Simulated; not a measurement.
# F12Tb4, PBE: a self-consistent calculation at fixed positions

Program: an electronic-structure code (development build), plane waves with its own PAW datasets. The cell is disordered. It was generated, and needn't be a real material.

## Input

Lengths are in Å, energies in eV and positions fractional. Keys for the starting density, mixing and convergence are left out.

```yaml
crystal:
  lattice:
    - [5.682983, 0.651155, -1.143744]
    - [-0.832719, 6.271686, -0.039782]
    - [-0.243636, 0.045517, 6.186082]
  atoms:
    - { symbol: F, position: [0.297057, 0.234394, 0.020024] }
    - { symbol: F, position: [0.763536, 0.444865, 0.231129] }
    - { symbol: F, position: [0.467929, 0.427481, 0.357764] }
    - { symbol: F, position: [0.565023, 0.645865, 0.248655] }
    - { symbol: Tb, position: [0.214276, 0.973171, 0.690232] }
    - { symbol: Tb, position: [0.113084, 0.594684, 0.071876] }
    - { symbol: Tb, position: [0.686277, 0.030268, 0.170616] }
    - { symbol: Tb, position: [0.543487, 0.44762, 0.789234] }
    - { symbol: F, position: [0.46325, 0.180814, 0.460266] }
    - { symbol: F, position: [0.20804, 0.613179, 0.495573] }
    - { symbol: F, position: [0.525682, 0.762742, 0.484433] }
    - { symbol: F, position: [0.807303, 0.498072, 0.50546] }
    - { symbol: F, position: [0.933642, 0.26327, 0.488254] }
    - { symbol: F, position: [0.152233, 0.210951, 0.337453] }
    - { symbol: F, position: [0.311633, 0.916641, 0.30573] }
    - { symbol: F, position: [0.082078, 0.471172, 0.666974] }
kpoints:
  mp_grid: { grid: [3, 3, 3], shift: [0.5, 0.5, 0.0] }
magnetization:
  spin_polarized: false
scf:
  occupations: { method: fermi_dirac }
  lower_state_search: "off"
hamiltonian:
  pseudopotentials: { kind: paw }
  xc: pbe
basis:
  ecutwfc: 420
```

## Result

- Free energy: -49435.5259 eV per cell, -3089.7204 eV per atom (its zero depends on the PAW datasets)
- Energy extrapolated to zero smearing: -49433.7515 eV per cell
- Valence electrons: 160
- k-points at the start of the run: 14
- Spin: not polarised

Electrons near each atom are the smooth valence density's integral over a sphere (radii in Å: F 0.96, Tb 1.40). The spheres may overlap, only waves up to 11 Å⁻¹ are summed, and the values aren't ionic charges.

| Atom | Electrons |
|---|---|
| F 1 | 6.67 |
| F 2 | 6.72 |
| F 3 | 6.67 |
| F 4 | 6.71 |
| Tb 5 | 16.72 |
| Tb 6 | 16.72 |
| Tb 7 | 16.69 |
| Tb 8 | 16.73 |
| F 9 | 6.68 |
| F 10 | 6.71 |
| F 11 | 6.67 |
| F 12 | 6.70 |
| F 13 | 6.68 |
| F 14 | 6.65 |
| F 15 | 6.69 |
| F 16 | 6.73 |

Long-wave Fourier components of the smooth valence density, as the integral over the cell of the density times exp(-iG·r), in electrons:

| h k l | d, Å | Re | Im |
|---|---|---|---|
| 0 1 0 | 6.326 | -20.5 | -9.07 |
| 0 0 1 | 6.020 | -18.2 | -18.5 |
| 1 0 0 | 5.672 | -15.7 | -18.2 |
| 1 0 -1 | 4.713 | -13.3 | -1.23 |
| 0 1 1 | 4.366 | 0.40 | -2.56 |
| 0 1 -1 | 4.356 | -1.27 | 9.16 |
| 1 -1 0 | 4.255 | -10.2 | -9.63 |
| 1 1 0 | 4.191 | 2.97 | -7.82 |
| 1 -1 -1 | 3.806 | -21.2 | -9.74 |
| 1 1 -1 | 3.753 | -13.5 | 17.0 |
| 1 0 1 | 3.718 | 18.0 | 8.83 |
| 1 -1 1 | 3.217 | 19.6 | 13.1 |
| 1 1 1 | 3.193 | 2.98 | 41.2 |
| 0 2 0 | 3.163 | 32.3 | -6.60 |

This state isn't known to be the ground state. Spin polarisation was switched off, and a magnetic state may lie much lower.
